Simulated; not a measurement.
# Ca10Hg6, PBE: a self-consistent calculation at fixed positions

Program: an electronic-structure code (development build), plane waves with its own PAW datasets. The cell is a slab in vacuum. It was generated, and needn't be a real material.

## Input

Lengths are in Å, energies in eV and positions fractional. Keys for the starting density, mixing and convergence are left out.

```yaml
crystal:
  lattice:
    - [9.470659, 0.0, 0.0]
    - [3.643212, -7.425328, 0.0]
    - [0.0, 0.0, 23.4477624]
  atoms:
    - { symbol: Ca, position: [0.814147, 0.282985, 0.41458402] }
    - { symbol: Ca, position: [0.074428, 0.306618, 0.56473365] }
    - { symbol: Ca, position: [0.167469, 0.752365, 0.62152828] }
    - { symbol: Ca, position: [0.898777, 0.679836, 0.47023755] }
    - { symbol: Ca, position: [0.375089, 0.473751, 0.36937251] }
    - { symbol: Ca, position: [0.542205, 0.573747, 0.53937097] }
    - { symbol: Ca, position: [0.499144, 0.081562, 0.47396196] }
    - { symbol: Ca, position: [0.728076, 0.8261, 0.63749206] }
    - { symbol: Ca, position: [0.192744, 0.874846, 0.47640983] }
    - { symbol: Ca, position: [0.417989, 0.250428, 0.63567525] }
    - { symbol: Hg, position: [0.849157, 0.099008, 0.54758843] }
    - { symbol: Hg, position: [0.560211, 0.685614, 0.39807995] }
    - { symbol: Hg, position: [0.128587, 0.30109, 0.44139612] }
    - { symbol: Hg, position: [0.375736, 0.95804, 0.5867595] }
    - { symbol: Hg, position: [0.267593, 0.508742, 0.51410627] }
    - { symbol: Hg, position: [0.010133, 0.854182, 0.36250794] }
kpoints:
  mp_grid: { grid: [2, 3, 1], shift: [0.0, 0.0, 0.0] }
magnetization:
  spin_polarized: false
scf:
  occupations: { method: fermi_dirac }
  lower_state_search: "off"
hamiltonian:
  pseudopotentials: { kind: paw }
  xc: pbe
efield:
  axis: 3
  dipole_correction: true
basis:
  ecutwfc: 420
```

## Result

- Free energy: -101050.0201 eV per cell, -6315.6263 eV per atom (its zero depends on the PAW datasets)
- Energy extrapolated to zero smearing: -101049.7861 eV per cell
- Valence electrons: 220
- k-points at the start of the run: 4
- Spin: not polarised

Electrons near each atom are the smooth valence density's integral over a sphere (radii in Å: Ca 1.40, Hg 1.40). The spheres may overlap, only waves up to 11 Å⁻¹ are summed, and the values aren't ionic charges.

| Atom | Electrons |
|---|---|
| Ca 1 | 8.33 |
| Ca 2 | 8.40 |
| Ca 3 | 8.34 |
| Ca 4 | 8.35 |
| Ca 5 | 8.30 |
| Ca 6 | 8.38 |
| Ca 7 | 8.31 |
| Ca 8 | 8.30 |
| Ca 9 | 8.41 |
| Ca 10 | 8.39 |
| Hg 11 | 18.51 |
| Hg 12 | 18.54 |
| Hg 13 | 18.63 |
| Hg 14 | 18.67 |
| Hg 15 | 18.68 |
| Hg 16 | 18.51 |

Long-wave Fourier components of the smooth valence density, as its integral over the cell times exp(-iG·r), in electrons:

| h k l | d, Å | Re | Im |
|---|---|---|---|
| 0 0 1 | 23.448 | -186 | -5.30 |
| 0 0 2 | 11.724 | 104 | 6.59 |
| 1 0 0 | 8.502 | 3.15 | -30.7 |
| 1 0 1 | 7.993 | 1.21 | 15.1 |
| 1 0 -1 | 7.993 | -8.26 | 40.1 |
| 0 0 3 | 7.816 | -19.6 | -2.23 |
| 1 1 0 | 7.450 | 7.24 | 5.30 |
| 0 1 0 | 7.425 | 5.54 | 12.5 |
| 1 1 1 | 7.100 | -6.57 | -14.6 |
| 1 1 -1 | 7.100 | -2.74 | 12.7 |
| 0 1 1 | 7.079 | 6.67 | 10.7 |
| 0 1 -1 | 7.079 | -10.9 | -20.2 |
| 1 0 2 | 6.883 | -3.18 | -3.55 |
| 1 0 -2 | 6.883 | 13.1 | -36.0 |

This state isn't known to be the ground state.
